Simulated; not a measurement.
# Si4Cu3PdNb5, a composed functional: a self-consistent calculation at fixed positions

Program: an electronic-structure code (development build), plane waves with its own PAW datasets. The cell is a crystal's, with a point defect. It was generated, and needn't be a real material.

## Input

Lengths are in Å, energies in eV and positions fractional. Keys for the starting density, mixing and convergence are left out.

```yaml
crystal:
  lattice:
    - [-0.036535, -0.017973, 3.761032]
    - [5.111431, -5.130494, 1.854245]
    - [4.936896, 4.919423, -1.957657]
  atoms:
    - { symbol: Si, position: [0.230667, 0.181007, 0.673198] }
    - { symbol: Si, position: [0.433277, 0.327312, 0.165956] }
    - { symbol: Si, position: [0.78811, 0.803191, 0.296214] }
    - { symbol: Si, position: [0.62067, 0.705622, 0.806226] }
    - { symbol: Cu, position: [0.355308, 0.70763, 0.470877] }
    - { symbol: Pd, position: [0.135097, 0.521786, 0.701469] }
    - { symbol: Cu, position: [0.65868, 0.313432, 0.536353] }
    - { symbol: Cu, position: [0.949062, 0.45357, 0.324078] }
    - { symbol: Nb, position: [0.066572, 0.076092, 0.31334] }
    - { symbol: Nb, position: [0.250107, 0.666976, 0.053497] }
    - { symbol: Nb, position: [0.855543, 0.937247, 0.662658] }
    - { symbol: Nb, position: [0.892524, 0.2933, 0.938082] }
    - { symbol: Nb, position: [0.433874, 0.946998, 0.989964] }
kpoints:
  mp_grid: { grid: [5, 3, 3], shift: [0.5, 0.5, 0.5] }
magnetization:
  spin_polarized: false
scf:
  occupations: { method: fermi_dirac }
  lower_state_search: "off"
hamiltonian:
  pseudopotentials: { kind: paw }
  xc:
    exchange: { pbe: { weight: 1.0, kappa: 1.022, mu: 0.2189 } }
    correlation: pbesol
basis:
  ecutwfc: 420
```

## Result

- Free energy: -52252.1755 eV per cell, -4019.3981 eV per atom (its zero depends on the PAW datasets)
- Energy extrapolated to zero smearing: -52252.0694 eV per cell
- Valence electrons: 156
- k-points at the start of the run: 23
- Spin: not polarised

Electrons near each atom are the smooth valence density's integral over a sphere (radii in Å: Si 1.40, Cu 1.40, Pd 1.40, Nb 1.40). The spheres may overlap, only waves up to 11 Å⁻¹ are summed, and the values aren't ionic charges.

| Atom | Electrons |
|---|---|
| Si 1 | 4.09 |
| Si 2 | 3.97 |
| Si 3 | 4.06 |
| Si 4 | 4.27 |
| Cu 5 | 19.00 |
| Pd 6 | 17.70 |
| Cu 7 | 19.04 |
| Cu 8 | 18.89 |
| Nb 9 | 11.37 |
| Nb 10 | 11.68 |
| Nb 11 | 11.49 |
| Nb 12 | 11.51 |
| Nb 13 | 11.89 |

Long-wave Fourier components of the smooth valence density, as its integral over the cell times exp(-iG·r), in electrons:

| h k l | d, Å | Re | Im |
|---|---|---|---|
| 0 1 0 | 7.249 | -22.6 | 0.02 |
| 0 0 1 | 6.949 | -25.5 | 0.99 |
| 0 1 1 | 5.020 | 14.2 | 4.17 |
| 0 1 -1 | 5.012 | 16.1 | 2.18 |
| 0 2 0 | 3.624 | 2.27 | 10.0 |
| 1 0 -1 | 3.545 | 2.86 | -2.08 |
| 1 1 -1 | 3.533 | 3.71 | -6.08 |
| 1 0 0 | 3.509 | 14.4 | -6.85 |
| 1 1 0 | 3.498 | 17.6 | -8.56 |
| 0 0 2 | 3.474 | 15.0 | 3.15 |
| 0 2 1 | 3.216 | 2.15 | -3.76 |
| 0 2 -1 | 3.212 | 9.43 | -3.03 |
| 0 1 2 | 3.135 | 7.46 | 1.98 |
| 0 1 -2 | 3.131 | 1.61 | 7.89 |

This state isn't known to be the ground state.
